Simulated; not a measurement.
# Pd3Rb, a composed functional: a self-consistent calculation at fixed positions

Program: an electronic-structure code (development build), plane waves with its own PAW datasets. The cell is a known structure type with other elements put in, then strained and with its atoms displaced. It was generated, and needn't be a real material.

## Input

Lengths are in Å, energies in eV and positions fractional. Keys for the starting density, mixing and convergence are left out.

```yaml
crystal:
  lattice:
    - [4.344091, 0.076037, -0.115723]
    - [0.076037, 4.45291, 0.100847]
    - [-0.115723, 0.100847, 4.39248]
  atoms:
    - { symbol: Pd, position: [0.992492, 0.50101, 0.491537] }
    - { symbol: Pd, position: [0.504064, 0.010495, 0.484364] }
    - { symbol: Pd, position: [0.547169, 0.510211, 0.973359] }
    - { symbol: Rb, position: [0.986792, 0.024089, 0.995254] }
kpoints:
  mp_grid: { grid: [4, 4, 4], shift: [0.0, 0.0, 0.0] }
magnetization:
  spin_polarized: false
scf:
  occupations: { method: fermi_dirac }
  lower_state_search: "off"
hamiltonian:
  pseudopotentials: { kind: paw }
  xc: { exchange: r2scan, correlation: pbesol }
basis:
  ecutwfc: 500
```

## Result

- Free energy: -24264.3690 eV per cell, -6066.0923 eV per atom (its zero depends on the PAW datasets)
- Energy extrapolated to zero smearing: -24264.2943 eV per cell
- Valence electrons: 63
- k-points at the start of the run: 36
- Spin: not polarised

Electrons near each atom are the smooth valence density's integral over a sphere (radii in Å: Pd 1.40, Rb 1.40). The spheres may overlap, only waves up to 11 Å⁻¹ are summed, and the values aren't ionic charges.

| Atom | Electrons |
|---|---|
| Pd 1 | 17.09 |
| Pd 2 | 17.08 |
| Pd 3 | 17.10 |
| Rb 4 | 7.64 |

Long-wave Fourier components of the smooth valence density, as its integral over the cell times exp(-iG·r), in electrons:

| h k l | d, Å | Re | Im |
|---|---|---|---|
| 0 1 0 | 4.447 | -8.67 | -0.85 |
| 0 0 1 | 4.384 | -8.70 | 0.41 |
| 1 0 0 | 4.337 | -7.97 | 5.80 |
| 0 1 1 | 3.198 | -7.75 | -1.63 |
| 1 0 -1 | 3.171 | -6.55 | 4.26 |
| 1 1 0 | 3.163 | -8.47 | -4.01 |
| 0 1 -1 | 3.051 | -7.24 | 3.20 |
| 1 -1 0 | 3.050 | -8.02 | -2.88 |
| 1 0 1 | 3.003 | -7.45 | 1.64 |
| 1 -1 -1 | 2.591 | 33.3 | -3.93 |
| 1 1 -1 | 2.573 | 32.3 | -7.52 |
| 1 1 1 | 2.558 | 33.5 | -1.06 |
| 1 -1 1 | 2.425 | 31.5 | 2.47 |
| 0 2 0 | 2.224 | 28.2 | -3.08 |

This state isn't known to be the ground state.
